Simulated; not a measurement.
# Cl2Fe, PBE: a self-consistent calculation at fixed positions

Program: an electronic-structure code (development build), plane waves with its own PAW datasets. The cell is a known structure type with other elements put in, then strained and with its atoms displaced. It was generated, and needn't be a real material.

## Input

Lengths are in Å, energies in eV and positions fractional. Keys for the starting density, mixing and convergence are left out.

```yaml
crystal:
  lattice:
    - [1.740384, 3.137691, -0.032161]
    - [-1.758276, 3.148021, -0.019666]
    - [-0.014415, -2.144036, 5.660387]
  atoms:
    - { symbol: Cl, position: [0.338767, 0.272581, 0.811235] }
    - { symbol: Cl, position: [0.677375, 0.776088, 0.179518] }
    - { symbol: Fe, position: [0.032973, 0.024354, 0.01321] }
kpoints:
  mp_grid: { grid: [6, 6, 3], shift: [0.5, 0.0, 0.0] }
magnetization:
  spin_polarized: false
scf:
  occupations: { method: fermi_dirac, width: 0.0891 }
  lower_state_search: "off"
hamiltonian:
  pseudopotentials: { kind: paw }
  xc: pbe
basis:
  ecutwfc: 420
```

## Result

- Free energy: -6640.0836 eV per cell, -2213.3612 eV per atom (its zero depends on the PAW datasets)
- Energy extrapolated to zero smearing: -6640.0710 eV per cell
- Valence electrons: 30
- k-points at the start of the run: 54
- Spin: not polarised

Electrons near each atom are the smooth valence density's integral over a sphere (radii in Å: Cl 1.28, Fe 1.40). The spheres may overlap, only waves up to 11 Å⁻¹ are summed, and the values aren't ionic charges.

| Atom | Electrons |
|---|---|
| Cl 1 | 6.31 |
| Cl 2 | 6.46 |
| Fe 3 | 16.17 |

Long-wave Fourier components of the smooth valence density, as the integral over the cell of the density times exp(-iG·r), in electrons:

| h k l | d, Å | Re | Im |
|---|---|---|---|
| 0 0 1 | 5.642 | 18.8 | -1.05 |
| 1 1 -1 | 3.099 | 11.8 | -3.34 |
| 0 1 0 | 3.014 | 11.4 | -1.76 |
| 1 0 0 | 2.993 | 7.82 | -2.19 |
| 1 1 0 | 2.930 | 4.77 | -2.80 |
| 0 1 -1 | 2.883 | 5.28 | 0.31 |
| 1 0 -1 | 2.882 | 4.57 | -0.89 |
| 0 0 2 | 2.821 | 6.69 | -2.08 |
| 1 1 -2 | 2.544 | 14.9 | -3.27 |
| 0 1 1 | 2.480 | 14.4 | -2.95 |
| 1 0 1 | 2.457 | 12.6 | -2.95 |
| 1 1 1 | 2.284 | 5.30 | -3.51 |
| 1 0 -2 | 2.282 | 8.21 | -0.26 |
| 0 1 -2 | 2.274 | 6.45 | 0.78 |

This state isn't known to be the ground state. Spin polarisation was switched off, and a magnetic state may lie much lower.
